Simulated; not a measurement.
# Nd2Mn4Si4, PBE: a self-consistent calculation at fixed positions

Program: an electronic-structure code (development build), plane waves with its own PAW datasets. The cell matches entry 1008546 of the Crystallography Open Database, at 1.033 times its volume per atom.

## Input

Lengths are in Å, energies in eV and positions fractional. Keys for the starting density, mixing and convergence are left out.

```yaml
crystal:
  lattice:
    - [0.0, 4.04122308, 0.0]
    - [2.02061154, -2.02061154, 5.31181272]
    - [-4.04122308, 0.0, 10.62362545]
  atoms:
    - { symbol: Nd, position: [0.0, 0.0, 0.0] }
    - { symbol: Nd, position: [0.5, 0.0, 0.5] }
    - { symbol: Mn, position: [0.125, 0.25, 0.625] }
    - { symbol: Mn, position: [0.625, 0.25, 0.125] }
    - { symbol: Mn, position: [0.375, 0.75, 0.875] }
    - { symbol: Mn, position: [0.875, 0.75, 0.375] }
    - { symbol: Si, position: [0.1903, 0.3806, 0.1903] }
    - { symbol: Si, position: [0.6903, 0.3806, 0.6903] }
    - { symbol: Si, position: [0.3097, 0.6194, 0.3097] }
    - { symbol: Si, position: [0.8097, 0.6194, 0.8097] }
kpoints:
  mp_grid: { grid: [5, 5, 3], shift: [0.0, 0.5, 0.0] }
magnetization:
  spin_polarized: true
scf:
  occupations: { method: gaussian, width: 0.0282 }
hamiltonian:
  pseudopotentials: { kind: paw }
  xc: pbe
basis:
  ecutwfc: 420
```

## Result

- Free energy: -32805.8151 eV per cell, -3280.5815 eV per atom (its zero depends on the PAW datasets)
- Energy extrapolated to zero smearing: -32805.8143 eV per cell
- Valence electrons: 104
- k-points at the start of the run: 24
- Spin: collinear
- Total spin moment of the cell: about 1.4 μB

Electrons near each atom are the smooth valence density's integral over a sphere (radii in Å: Nd 1.40, Mn 1.40, Si 1.40). The spheres may overlap, only waves up to 11 Å⁻¹ are summed, and the values aren't ionic charges. The spin moments are the program's own, from other spheres that don't overlap.

| Atom | Electrons | Spin moment, μB |
|---|---|---|
| Nd 1 | 11.55 | -3.24 |
| Nd 2 | 11.55 | -3.24 |
| Mn 3 | 14.57 | 2.12 |
| Mn 4 | 14.57 | 2.12 |
| Mn 5 | 14.57 | 2.12 |
| Mn 6 | 14.57 | 2.12 |
| Si 7 | 3.60 | -0.08 |
| Si 8 | 3.60 | -0.08 |
| Si 9 | 3.60 | -0.08 |
| Si 10 | 3.60 | -0.08 |

Long-wave Fourier components of the smooth valence density, as its integral over the cell times exp(-iG·r), in electrons:

| h k l | d, Å | Re | Im |
|---|---|---|---|
| 0 1 2 | 5.312 | -30.8 | 0.00 |
| 0 0 2 | 3.777 | 11.5 | 0.00 |
| 1 0 1 | 3.777 | 11.5 | 0.00 |
| 1 -1 -1 | 3.777 | 11.5 | 0.00 |
| 0 1 0 | 3.777 | 11.5 | 0.00 |
| 1 0 -1 | 2.858 | -24.3 | 0.00 |
| 1 -1 1 | 2.858 | -24.3 | 0.00 |
| 0 1 4 | 2.663 | 12.9 | 0.00 |
| 1 1 3 | 2.663 | 12.9 | 0.00 |
| 1 -2 -3 | 2.663 | 12.9 | 0.00 |
| 0 2 2 | 2.663 | 12.9 | 0.00 |
| 0 2 4 | 2.656 | 46.2 | 0.00 |
| 1 0 3 | 2.517 | 46.9 | 0.00 |
| 1 -1 -3 | 2.517 | 46.9 | 0.00 |

This state isn't known to be the ground state. An open f shell has many self-consistent states, and a run often ends in a higher one.
